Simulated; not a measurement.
# Ti2Se2, a composed functional: a self-consistent calculation at fixed positions

Program: an electronic-structure code (development build), plane waves with its own PAW datasets. The cell is a known structure type with other elements put in, at an estimated volume. It was generated, and needn't be a real material.

## Input

Lengths are in Å, energies in eV and positions fractional. Keys for the starting density, mixing and convergence are left out.

```yaml
crystal:
  lattice:
    - [3.481921, 0.0, 0.0]
    - [-1.740961, 3.015435, 0.0]
    - [0.0, 0.0, 6.733755]
  atoms:
    - { symbol: Ti, position: [0.3333, 0.6667, 0.25], spin: 1.0 }
    - { symbol: Ti, position: [0.6666, 0.3333, 0.75], spin: -1.0 }
    - { symbol: Se, position: [0.0, 0.0, 0.0] }
    - { symbol: Se, position: [0.0, 0.0, 0.5] }
kpoints:
  mp_grid: { grid: [6, 6, 3], shift: [0, 0, 0] }
magnetization:
  spin_polarized: true
scf:
  occupations: { method: fermi_dirac }
hamiltonian:
  pseudopotentials: { kind: paw }
  xc:
    exchange: pbe
    correlation: pbe
    exx: [{ coeff: 0.276, omega: 1.054 }, { coeff: 0.08 }]
basis:
  ecutwfc: 420
```

## Result

- Free energy: -15943.0985 eV per cell, -3985.7746 eV per atom (its zero depends on the PAW datasets)
- Energy extrapolated to zero smearing: -15943.0795 eV per cell
- Valence electrons: 56
- k-points at the start of the run: 40
- Spin: collinear
- Total spin moment of the cell: about 0.0 μB

Electrons near each atom are the smooth valence density's integral over a sphere (radii in Å: Ti 1.40, Se 1.40). The spheres may overlap, only waves up to 11 Å⁻¹ are summed, and the values aren't ionic charges. The spin moments are the program's own, from other spheres that don't overlap.

| Atom | Electrons | Spin moment, μB |
|---|---|---|
| Ti 1 | 10.93 | -0.27 |
| Ti 2 | 10.93 | 0.27 |
| Se 3 | 15.30 | 0.00 |
| Se 4 | 15.30 | 0.00 |

Long-wave Fourier components of the smooth valence density, as its integral over the cell times exp(-iG·r), in electrons:

| h k l | d, Å | Re | Im |
|---|---|---|---|
| 0 0 2 | 3.367 | 7.48 | 0.00 |
| 0 1 0 | 3.015 | 14.5 | 0.00 |
| 1 -1 0 | 3.015 | 14.5 | 0.00 |
| 1 0 0 | 3.015 | 14.5 | 0.00 |
| 0 1 1 | 2.752 | 11.6 | 0.00 |
| 0 1 -1 | 2.752 | -11.6 | 0.00 |
| 1 -1 1 | 2.752 | 11.6 | 0.00 |
| 1 -1 -1 | 2.752 | -11.6 | 0.00 |
| 1 0 1 | 2.752 | -11.6 | 0.00 |
| 1 0 -1 | 2.752 | 11.6 | 0.00 |
| 0 1 2 | 2.246 | 22.9 | 0.00 |
| 0 1 -2 | 2.246 | 22.9 | 0.00 |
| 1 -1 2 | 2.246 | 22.9 | 0.00 |
| 1 -1 -2 | 2.246 | 22.9 | 0.00 |

This state isn't known to be the ground state.
